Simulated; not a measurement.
# CaPd2Si2, a composed functional: a self-consistent calculation at fixed positions

Program: an electronic-structure code (development build), plane waves with its own PAW datasets. The cell is a known structure type with other elements put in, at an estimated volume. It was generated, and needn't be a real material.

## Input

Lengths are in Å, energies in eV and positions fractional. Keys for the starting density, mixing and convergence are left out.

```yaml
crystal:
  lattice:
    - [0.0, 4.255894, 0.0]
    - [4.255894, 0.0, 0.0]
    - [2.127947, 2.127947, -4.935655]
  atoms:
    - { symbol: Ca, position: [0.0, 0.0, 0.0] }
    - { symbol: Pd, position: [0.75, 0.25, 0.5] }
    - { symbol: Pd, position: [0.25, 0.75, 0.5] }
    - { symbol: Si, position: [0.362, 0.362, 0.276] }
    - { symbol: Si, position: [0.638, 0.638, 0.724] }
kpoints:
  mp_grid: { grid: [3, 3, 2], shift: [0, 0, 0] }
magnetization:
  spin_polarized: false
scf:
  occupations: { method: fermi_dirac }
hamiltonian:
  pseudopotentials: { kind: paw }
  xc:
    exchange: pbe
    correlation: pbe
    exx: { coeff: 0.498, omega: 0.199 }
basis:
  ecutwfc: 420
```

## Result

The hybrid ran on the mesh above. Its free energy and density were then corrected to a 5×5×4 mesh, by adding the change that a PBE run showed between the two meshes.

- Free energy: -17051.8585 eV per cell, -3410.3717 eV per atom (its zero depends on the PAW datasets)
- Valence electrons: 54
- k-points at the start of the run: 8
- Spin: not polarised

Electrons near each atom are the smooth valence density's integral over a sphere (radii in Å: Ca 1.40, Pd 1.40, Si 1.40). The spheres may overlap, only waves up to 11 Å⁻¹ are summed, and the values aren't ionic charges.

| Atom | Electrons |
|---|---|
| Ca 1 | 8.36 |
| Pd 2 | 17.70 |
| Pd 3 | 17.70 |
| Si 4 | 3.56 |
| Si 5 | 3.56 |

Long-wave Fourier components of the smooth valence density, as its integral over the cell times exp(-iG·r), in electrons:

| h k l | d, Å | Re | Im |
|---|---|---|---|
| 0 0 1 | 4.936 | -23.6 | 0.00 |
| 0 1 0 | 3.908 | 4.32 | 0.00 |
| 0 1 1 | 3.908 | 4.33 | 0.00 |
| 1 0 0 | 3.908 | 4.32 | 0.00 |
| 1 0 1 | 3.908 | 4.33 | 0.00 |
| 1 1 1 | 3.009 | -15.8 | 0.00 |
| 1 -1 0 | 3.009 | -15.9 | 0.00 |
| 0 1 2 | 2.603 | 5.89 | 0.00 |
| 0 1 -1 | 2.603 | 5.88 | 0.00 |
| 1 0 2 | 2.603 | 5.89 | 0.00 |
| 1 0 -1 | 2.603 | 5.88 | 0.00 |
| 1 1 0 | 2.569 | 24.9 | 0.00 |
| 1 1 2 | 2.569 | 25.0 | 0.00 |
| 1 -1 1 | 2.569 | 24.9 | 0.00 |

This state isn't known to be the ground state.
